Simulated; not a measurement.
# Ni4Cr4P4, a composed functional: a self-consistent calculation at fixed positions

Program: an electronic-structure code (development build), plane waves with its own PAW datasets. The cell is a known structure type with other elements put in, then strained and with its atoms displaced. It was generated, and needn't be a real material.

## Input

Lengths are in Å, energies in eV and positions fractional. Keys for the starting density, mixing and convergence are left out.

```yaml
crystal:
  lattice:
    - [5.974256, 0.045515, 0.10077]
    - [0.027849, 3.62543, 0.044277]
    - [0.115023, 0.082599, 6.621215]
  atoms:
    - { symbol: Ni, position: [0.149902, 0.221332, 0.584421] }
    - { symbol: Ni, position: [0.364631, 0.769988, 0.077549] }
    - { symbol: Ni, position: [0.623567, 0.257459, 0.94835] }
    - { symbol: Ni, position: [0.839479, 0.73941, 0.44648] }
    - { symbol: Cr, position: [0.025669, 0.25349, 0.156837] }
    - { symbol: Cr, position: [0.466527, 0.742663, 0.69146] }
    - { symbol: Cr, position: [0.519897, 0.268733, 0.336235] }
    - { symbol: Cr, position: [0.979884, 0.757818, 0.831176] }
    - { symbol: P, position: [0.773759, 0.283258, 0.621759] }
    - { symbol: P, position: [0.735493, 0.751827, 0.136435] }
    - { symbol: P, position: [0.284383, 0.245903, 0.87533] }
    - { symbol: P, position: [0.22964, 0.739289, 0.380872] }
kpoints:
  mp_grid: { grid: [3, 5, 3], shift: [0.0, 0.0, 0.5] }
magnetization:
  spin_polarized: false
scf:
  occupations: { method: fermi_dirac, width: 0.1383 }
  lower_state_search: "off"
hamiltonian:
  pseudopotentials: { kind: paw }
  xc: { exchange: { rpbe: 0.66, pbe: 0.34 }, correlation: lda }
basis:
  ecutwfc: 420
```

## Result

- Free energy: -40212.0530 eV per cell, -3351.0044 eV per atom (its zero depends on the PAW datasets)
- Energy extrapolated to zero smearing: -40211.5550 eV per cell
- Valence electrons: 148
- k-points at the start of the run: 23
- Spin: not polarised

Electrons near each atom are the smooth valence density's integral over a sphere (radii in Å: Ni 1.38, Cr 1.40, P 1.39). The spheres may overlap, only waves up to 11 Å⁻¹ are summed, and the values aren't ionic charges.

| Atom | Electrons |
|---|---|
| Ni 1 | 18.36 |
| Ni 2 | 18.43 |
| Ni 3 | 18.39 |
| Ni 4 | 18.43 |
| Cr 5 | 13.43 |
| Cr 6 | 13.59 |
| Cr 7 | 13.54 |
| Cr 8 | 13.44 |
| P 9 | 5.35 |
| P 10 | 5.28 |
| P 11 | 5.60 |
| P 12 | 5.18 |

Long-wave Fourier components of the smooth valence density, as its integral over the cell times exp(-iG·r), in electrons:

| h k l | d, Å | Re | Im |
|---|---|---|---|
| 0 0 1 | 6.617 | 2.17 | 1.78 |
| 1 0 0 | 5.971 | -4.21 | -1.66 |
| 1 0 1 | 4.510 | -12.4 | 0.88 |
| 1 0 -1 | 4.360 | -17.8 | -4.62 |
| 0 1 0 | 3.624 | 0.75 | 0.20 |
| 0 0 2 | 3.308 | 16.3 | -5.31 |
| 0 1 1 | 3.212 | -4.76 | -0.07 |
| 0 1 -1 | 3.147 | 6.76 | -3.14 |
| 1 1 0 | 3.119 | -0.25 | -4.37 |
| 1 -1 0 | 3.078 | 4.33 | -5.31 |
| 2 0 0 | 2.986 | 17.3 | 0.64 |
| 1 0 2 | 2.937 | -29.2 | 2.21 |
| 1 1 1 | 2.864 | 28.5 | -0.15 |
| 1 0 -2 | 2.853 | 28.2 | 9.74 |

This state isn't known to be the ground state.
